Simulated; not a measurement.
# NaBeH3, a composed functional: a self-consistent calculation at fixed positions

Program: an electronic-structure code (development build), plane waves with its own PAW datasets. The cell is disordered. It was generated, and needn't be a real material.

## Input

Lengths are in Å, energies in eV and positions fractional. Keys for the starting density, mixing and convergence are left out.

```yaml
crystal:
  lattice:
    - [3.388117, 1.031012, -0.689778]
    - [0.063393, 3.890268, 0.226804]
    - [-0.215779, -0.374066, 2.871607]
  atoms:
    - { symbol: Na, position: [0.163013, 0.419954, 0.647136] }
    - { symbol: Be, position: [0.571578, 0.832551, 0.057495] }
    - { symbol: H, position: [0.617852, 0.30732, 0.290805] }
    - { symbol: H, position: [0.065051, 0.93333, 0.408516] }
    - { symbol: H, position: [0.999224, 0.093423, 0.034436] }
kpoints:
  mp_grid: { grid: [5, 5, 6], shift: [0.0, 0.5, 0.0] }
magnetization:
  spin_polarized: false
scf:
  occupations: { method: fermi_dirac, width: 0.0143 }
  lower_state_search: "off"
hamiltonian:
  pseudopotentials: { kind: paw }
  xc: { exchange: { slater: 0.77, rpw86: 0.23 }, correlation: pbesol }
basis:
  ecutwfc: 420
```

## Result

- Free energy: -1596.7156 eV per cell, -319.3431 eV per atom (its zero depends on the PAW datasets)
- Energy extrapolated to zero smearing: -1596.7153 eV per cell
- Valence electrons: 14
- k-points at the start of the run: 76
- Spin: not polarised

Electrons near each atom are the smooth valence density's integral over a sphere (radii in Å: Na 1.40, Be 1.31, H 0.66). The spheres may overlap, only waves up to 11 Å⁻¹ are summed, and the values aren't ionic charges.

| Atom | Electrons |
|---|---|
| Na 1 | 8.79 |
| Be 2 | 1.55 |
| H 3 | 0.58 |
| H 4 | 0.58 |
| H 5 | 0.57 |

Long-wave Fourier components of the smooth valence density, as its integral over the cell times exp(-iG·r), in electrons:

| h k l | d, Å | Re | Im |
|---|---|---|---|
| 0 1 0 | 3.730 | -4.91 | -3.61 |
| 1 0 0 | 3.308 | 3.76 | -5.41 |
| 1 1 0 | 2.915 | -4.35 | 2.98 |
| 0 0 1 | 2.774 | -3.65 | 3.95 |
| 1 0 -1 | 2.511 | -6.36 | 0.64 |
| 1 1 -1 | 2.308 | 4.98 | 2.62 |
| 0 1 1 | 2.241 | 4.96 | -2.74 |
| 0 1 -1 | 2.211 | 1.29 | 5.51 |
| 1 -1 0 | 2.188 | 0.30 | 5.10 |
| 1 -1 -1 | 1.913 | 4.82 | -2.37 |
| 1 0 1 | 1.876 | 2.19 | 4.73 |
| 0 2 0 | 1.865 | 2.84 | 4.42 |
| 1 2 0 | 1.864 | 5.49 | -0.55 |
| 1 1 1 | 1.803 | 0.71 | -5.55 |

This state isn't known to be the ground state.
